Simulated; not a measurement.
# Sb2B4N8F2, a composed functional: a self-consistent calculation at fixed positions

Program: an electronic-structure code (development build), plane waves with its own PAW datasets. The cell is a known structure type with other elements put in, at an estimated volume. It was generated, and needn't be a real material.

## Input

Lengths are in Å, energies in eV and positions fractional. Keys for the starting density, mixing and convergence are left out.

```yaml
crystal:
  lattice:
    - [4.346168, 0.0, 0.0]
    - [-1.614904, 6.110851, 0.0]
    - [-0.62587, -0.530453, 6.956831]
  atoms:
    - { symbol: Sb, position: [0.3818, 0.5996, 0.29303] }
    - { symbol: Sb, position: [0.6182, 0.4004, 0.70697] }
    - { symbol: B, position: [0.024, 0.95, 0.288] }
    - { symbol: B, position: [0.976, 0.05, 0.712] }
    - { symbol: "N", position: [0.35, 0.967, 0.2961] }
    - { symbol: "N", position: [0.65, 0.033, 0.7039] }
    - { symbol: F, position: [0.537, 0.249, 0.0955] }
    - { symbol: F, position: [0.463, 0.751, 0.9045] }
    - { symbol: "N", position: [0.826, 0.743, 0.2816] }
    - { symbol: "N", position: [0.174, 0.257, 0.7184] }
    - { symbol: B, position: [0.61, 0.172, 0.278] }
    - { symbol: B, position: [0.39, 0.828, 0.722] }
    - { symbol: "N", position: [0.581, 0.346, 0.4222] }
    - { symbol: "N", position: [0.419, 0.654, 0.5778] }
    - { symbol: "N", position: [0.911, 0.13, 0.293] }
    - { symbol: "N", position: [0.089, 0.87, 0.707] }
kpoints:
  mp_grid: { grid: [4, 3, 3], shift: [0.0, 0.5, 0.5] }
magnetization:
  spin_polarized: false
scf:
  occupations: { method: fermi_dirac }
  lower_state_search: "off"
hamiltonian:
  pseudopotentials: { kind: paw }
  xc: { exchange: r2scan, correlation: pbe }
basis:
  ecutwfc: 500
```

## Result

- Free energy: -18315.2304 eV per cell, -1144.7019 eV per atom (its zero depends on the PAW datasets)
- Energy extrapolated to zero smearing: -18315.0413 eV per cell
- Valence electrons: 96
- k-points at the start of the run: 19
- Spin: not polarised

Electrons near each atom are the smooth valence density's integral over a sphere (radii in Å: Sb 1.40, B 1.15, N 1.02, F 0.96). The spheres may overlap, only waves up to 11 Å⁻¹ are summed, and the values aren't ionic charges.

| Atom | Electrons |
|---|---|
| Sb 1 | 13.33 |
| Sb 2 | 13.33 |
| B 3 | 5.21 |
| B 4 | 5.21 |
| N 5 | 5.16 |
| N 6 | 5.16 |
| F 7 | 6.85 |
| F 8 | 6.85 |
| N 9 | 5.10 |
| N 10 | 5.10 |
| B 11 | 5.26 |
| B 12 | 5.26 |
| N 13 | 5.03 |
| N 14 | 5.03 |
| N 15 | 5.23 |
| N 16 | 5.23 |

Long-wave Fourier components of the smooth valence density, as its integral over the cell times exp(-iG·r), in electrons:

| h k l | d, Å | Re | Im |
|---|---|---|---|
| 0 0 1 | 6.957 | -13.3 | 0.00 |
| 0 1 0 | 6.093 | -4.01 | 0.00 |
| 0 1 -1 | 4.767 | -0.06 | 0.00 |
| 0 1 1 | 4.420 | 8.24 | 0.00 |
| 1 0 0 | 4.178 | -28.3 | 0.00 |
| 1 -1 0 | 3.963 | 4.64 | 0.00 |
| 1 0 -1 | 3.762 | 2.52 | 0.00 |
| 1 -1 -1 | 3.521 | -8.89 | 0.00 |
| 0 0 2 | 3.478 | -33.5 | 0.00 |
| 1 0 1 | 3.425 | -4.49 | 0.00 |
| 1 -1 1 | 3.370 | 0.29 | 0.00 |
| 0 1 -2 | 3.125 | 8.89 | 0.00 |
| 1 1 0 | 3.090 | 27.0 | 0.00 |
| 0 2 0 | 3.047 | -8.28 | 0.00 |

This state isn't known to be the ground state.
